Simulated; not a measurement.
# Ba2CoO6W, a composed functional: a self-consistent calculation at fixed positions

Program: an electronic-structure code (development build), plane waves with its own PAW datasets. The cell is strained, with displaced atoms. It was generated, and needn't be a real material.

## Input

Lengths are in Å, energies in eV and positions fractional. Keys for the starting density, mixing and convergence are left out.

```yaml
crystal:
  lattice:
    - [0.00321, 4.080119, 4.081178]
    - [4.073903, 0.012657, 4.071731]
    - [4.083274, 4.080043, 0.003286]
  atoms:
    - { symbol: Ba, position: [0.283747, 0.249521, 0.236431] }
    - { symbol: Ba, position: [0.752706, 0.74122, 0.750181] }
    - { symbol: Co, position: [0.005024, 0.977648, 0.013102] }
    - { symbol: O, position: [0.743941, 0.272928, 0.24898] }
    - { symbol: O, position: [0.275008, 0.741247, 0.249713] }
    - { symbol: O, position: [0.239774, 0.73981, 0.744552] }
    - { symbol: O, position: [0.730743, 0.268741, 0.742983] }
    - { symbol: O, position: [0.255738, 0.264609, 0.725585] }
    - { symbol: O, position: [0.738366, 0.721953, 0.25858] }
    - { symbol: W, position: [0.500408, 0.498733, 0.502704] }
kpoints:
  mp_grid: { grid: [4, 4, 4], shift: [0.5, 0.5, 0.5] }
magnetization:
  spin_polarized: false
scf:
  occupations: { method: cold, width: 0.0118 }
  lower_state_search: "off"
hamiltonian:
  pseudopotentials: { kind: paw }
  xc: { exchange: { rpw86: 0.55, pbe: 0.45 }, correlation: pbesol }
basis:
  ecutwfc: 420
```

## Result

- Free energy: -31006.1805 eV per cell, -3100.6181 eV per atom (its zero depends on the PAW datasets)
- Energy extrapolated to zero smearing: -31006.1806 eV per cell
- Valence electrons: 87
- k-points at the start of the run: 32
- Spin: not polarised

Electrons near each atom are the smooth valence density's integral over a sphere (radii in Å: Ba 1.40, Co 1.39, O 0.95, W 1.40). The spheres may overlap, only waves up to 11 Å⁻¹ are summed, and the values aren't ionic charges.

| Atom | Electrons |
|---|---|
| Ba 1 | 7.41 |
| Ba 2 | 7.41 |
| Co 3 | 16.45 |
| O 4 | 5.71 |
| O 5 | 5.73 |
| O 6 | 5.71 |
| O 7 | 5.72 |
| O 8 | 5.70 |
| O 9 | 5.75 |
| W 10 | 13.36 |

Long-wave Fourier components of the smooth valence density, as its integral over the cell times exp(-iG·r), in electrons:

| h k l | d, Å | Re | Im |
|---|---|---|---|
| 1 1 1 | 4.713 | 2.37 | 0.30 |
| 1 0 0 | 4.708 | 1.37 | -0.30 |
| 0 0 1 | 4.708 | 3.50 | -1.08 |
| 0 1 0 | 4.694 | 0.55 | 1.95 |
| 0 1 1 | 4.077 | 23.1 | 1.05 |
| 1 1 0 | 4.075 | 23.3 | 1.47 |
| 1 0 1 | 4.074 | 23.1 | 0.39 |
| 1 1 2 | 2.886 | 16.6 | 0.09 |
| 2 1 1 | 2.885 | 16.7 | -1.17 |
| 1 0 -1 | 2.884 | 16.5 | -0.62 |
| 1 2 1 | 2.880 | 16.9 | 0.18 |
| 1 -1 0 | 2.877 | 16.6 | -4.21 |
| 0 1 -1 | 2.876 | 16.5 | 2.82 |
| 2 1 2 | 2.461 | 5.36 | -0.94 |

This state isn't known to be the ground state.
